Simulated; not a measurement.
# Na4C2O6, PBE: a self-consistent calculation at fixed positions

Program: an electronic-structure code (development build), plane waves with its own PAW datasets. The cell is strained, with displaced atoms. It was generated, and needn't be a real material.

## Input

Lengths are in Å, energies in eV and positions fractional. Keys for the starting density, mixing and convergence are left out.

```yaml
crystal:
  lattice:
    - [4.524648, 2.665435, -0.005284]
    - [4.514338, -2.647904, 0.001459]
    - [1.206959, 0.009968, -6.028072]
  atoms:
    - { symbol: Na, position: [0.997954, 0.99826, 0.997267] }
    - { symbol: Na, position: [0.001611, 0.99791, 0.501956] }
    - { symbol: Na, position: [0.669562, 0.664838, 0.254341] }
    - { symbol: Na, position: [0.328114, 0.329839, 0.747883] }
    - { symbol: C, position: [0.668873, 0.662923, 0.747002] }
    - { symbol: C, position: [0.331786, 0.337887, 0.251367] }
    - { symbol: O, position: [0.398432, 0.80389, 0.715128] }
    - { symbol: O, position: [0.1914, 0.605304, 0.286211] }
    - { symbol: O, position: [0.603331, 0.18997, 0.287889] }
    - { symbol: O, position: [0.809194, 0.396689, 0.713679] }
    - { symbol: O, position: [0.787819, 0.79125, 0.825127] }
    - { symbol: O, position: [0.209018, 0.213877, 0.178443] }
kpoints:
  mp_grid: { grid: [4, 4, 3], shift: [0.5, 0.0, 0.5] }
magnetization:
  spin_polarized: false
scf:
  occupations: { method: fermi_dirac }
  lower_state_search: "off"
hamiltonian:
  pseudopotentials: { kind: paw }
  xc: pbe
basis:
  ecutwfc: 420
```

## Result

- Free energy: -9857.9728 eV per cell, -821.4977 eV per atom (its zero depends on the PAW datasets)
- Energy extrapolated to zero smearing: -9857.9728 eV per cell
- Valence electrons: 80
- k-points at the start of the run: 24
- Spin: not polarised

Electrons near each atom are the smooth valence density's integral over a sphere (radii in Å: Na 1.40, C 1.06, O 0.95). The spheres may overlap, only waves up to 11 Å⁻¹ are summed, and the values aren't ionic charges.

| Atom | Electrons |
|---|---|
| Na 1 | 8.38 |
| Na 2 | 8.40 |
| Na 3 | 8.21 |
| Na 4 | 8.21 |
| C 5 | 6.12 |
| C 6 | 6.11 |
| O 7 | 5.98 |
| O 8 | 6.00 |
| O 9 | 5.96 |
| O 10 | 6.02 |
| O 11 | 5.94 |
| O 12 | 5.97 |

Long-wave Fourier components of the smooth valence density, as its integral over the cell times exp(-iG·r), in electrons:

| h k l | d, Å | Re | Im |
|---|---|---|---|
| 0 0 1 | 6.027 | -0.50 | 0.20 |
| 1 0 0 | 4.564 | 3.19 | 0.04 |
| 0 1 0 | 4.550 | 2.67 | 0.15 |
| 1 1 0 | 4.431 | 1.07 | 0.11 |
| 1 1 1 | 3.962 | 1.70 | 0.27 |
| 1 0 1 | 3.834 | -1.41 | 0.28 |
| 0 1 1 | 3.818 | -1.44 | 0.39 |
| 0 1 -1 | 3.470 | 5.61 | -0.32 |
| 1 0 -1 | 3.470 | 5.60 | -0.08 |
| 1 1 -1 | 3.276 | -10.8 | 0.21 |
| 0 0 2 | 3.014 | -25.9 | 0.48 |
| 1 1 2 | 2.757 | 11.5 | 0.35 |
| 1 -1 0 | 2.657 | 22.6 | 0.11 |
| 1 0 2 | 2.644 | 16.8 | 0.06 |

This state isn't known to be the ground state.
